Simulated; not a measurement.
# In, r2SCAN: a self-consistent calculation at fixed positions

Program: an electronic-structure code (development build), plane waves with its own PAW datasets. The system is an isolated atom, molecule or cluster in a periodic box.

## Input

Lengths are in Å, energies in eV and positions fractional. Keys for the starting density, mixing and convergence are left out.

```yaml
crystal:
  lattice:
    - [11.36984, 0.0, 0.0]
    - [0.0, 9.367798, 0.0]
    - [0.0, 0.0, 11.302168]
  atoms:
    - { symbol: In, position: [0.640253, 0.106393, 0.2105] }
kpoints:
  mp_grid: { grid: [1, 1, 1], shift: [0.0, 0.0, 0.0] }
magnetization:
  spin_polarized: false
scf:
  occupations: { method: gaussian, width: 0.0414 }
  lower_state_search: "off"
hamiltonian:
  pseudopotentials: { kind: paw }
  xc: r2scan
basis:
  ecutwfc: 500
```

## Result

- Free energy: -5608.9823 eV per cell, -5608.9823 eV per atom (its zero depends on the PAW datasets)
- Energy extrapolated to zero smearing: -5608.9637 eV per cell
- Valence electrons: 13
- k-points at the start of the run: 1
- Spin: not polarised

Electrons near each atom are the smooth valence density's integral over a sphere (radii in Å: In 1.40). The spheres may overlap, only waves up to 11 Å⁻¹ are summed, and the values aren't ionic charges.

| Atom | Electrons |
|---|---|
| In 1 | 11.23 |

Long-wave Fourier components of the smooth valence density, as its integral over the cell times exp(-iG·r), in electrons:

| h k l | d, Å | Re | Im |
|---|---|---|---|
| 1 0 0 | 11.370 | -7.84 | 9.50 |
| 0 0 1 | 11.302 | 3.02 | -11.9 |
| 0 1 0 | 9.368 | 9.56 | -7.55 |
| 1 0 1 | 8.016 | 6.92 | 9.43 |
| 1 0 -1 | 8.016 | -10.6 | -5.00 |
| 1 1 0 | 7.230 | -0.24 | 11.6 |
| 1 -1 0 | 7.230 | -11.3 | 2.45 |
| 0 1 1 | 7.212 | -4.72 | -10.6 |
| 0 1 -1 | 7.212 | 9.19 | 7.04 |
| 1 1 1 | 6.090 | 10.7 | 2.94 |
| 1 1 -1 | 6.090 | -10.8 | 2.49 |
| 1 -1 1 | 6.090 | -0.39 | 11.0 |
| 1 -1 -1 | 6.090 | -4.91 | -9.90 |
| 2 0 0 | 5.685 | -2.04 | -10.5 |

This state isn't known to be the ground state.
